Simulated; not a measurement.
# Te2Pb, a composed functional: a self-consistent calculation at fixed positions

Program: an electronic-structure code (development build), plane waves with its own PAW datasets. The cell is a known structure type with other elements put in, at an estimated volume. It was generated, and needn't be a real material.

## Input

Lengths are in Å, energies in eV and positions fractional. Keys for the starting density, mixing and convergence are left out.

```yaml
crystal:
  lattice:
    - [0.0, 3.642327, 3.642327]
    - [3.642327, 0.0, 3.642327]
    - [3.642327, 3.642327, 0.0]
  atoms:
    - { symbol: Te, position: [0.25, 0.25, 0.25] }
    - { symbol: Te, position: [0.75, 0.75, 0.75] }
    - { symbol: Pb, position: [0.0, 0.0, 0.0] }
kpoints:
  mp_grid: { grid: [3, 3, 3], shift: [0, 0, 0] }
magnetization:
  spin_polarized: false
scf:
  occupations: { method: fermi_dirac, width: 0.0172 }
hamiltonian:
  pseudopotentials: { kind: paw }
  xc:
    exchange: pbe
    correlation: pbe
    exx: { coeff: 0.413, omega: 0.29 }
basis:
  ecutwfc: 420
```

## Result

The hybrid ran on the mesh above. Its free energy and density were then corrected to a 4×4×4 mesh, by adding the change that a PBE run showed between the two meshes.

- Free energy: -25886.1770 eV per cell, -8628.7257 eV per atom (its zero depends on the PAW datasets)
- Valence electrons: 46
- k-points at the start of the run: 4
- Spin: not polarised

Electrons near each atom are the smooth valence density's integral over a sphere (radii in Å: Te 1.40, Pb 1.40). The spheres may overlap, only waves up to 11 Å⁻¹ are summed, and the values aren't ionic charges.

| Atom | Electrons |
|---|---|
| Te 1 | 14.00 |
| Te 2 | 14.00 |
| Pb 3 | 11.95 |

Long-wave Fourier components of the smooth valence density, as its integral over the cell times exp(-iG·r), in electrons:

| h k l | d, Å | Re | Im |
|---|---|---|---|
| 0 0 1 | 4.206 | 9.79 | 0.00 |
| 0 1 0 | 4.206 | 9.79 | 0.00 |
| 1 0 0 | 4.206 | 9.79 | 0.00 |
| 1 1 1 | 4.206 | 9.79 | 0.00 |
| 0 1 1 | 3.642 | -12.9 | 0.00 |
| 1 0 1 | 3.642 | -12.9 | 0.00 |
| 1 1 0 | 3.642 | -12.9 | 0.00 |
| 0 1 -1 | 2.575 | 22.4 | 0.00 |
| 1 0 -1 | 2.575 | 22.4 | 0.00 |
| 1 1 2 | 2.575 | 22.4 | 0.00 |
| 1 2 1 | 2.575 | 22.4 | 0.00 |
| 1 -1 0 | 2.575 | 22.4 | 0.00 |
| 2 1 1 | 2.575 | 22.4 | 0.00 |
| 0 1 2 | 2.196 | 4.99 | 0.00 |

This state isn't known to be the ground state.
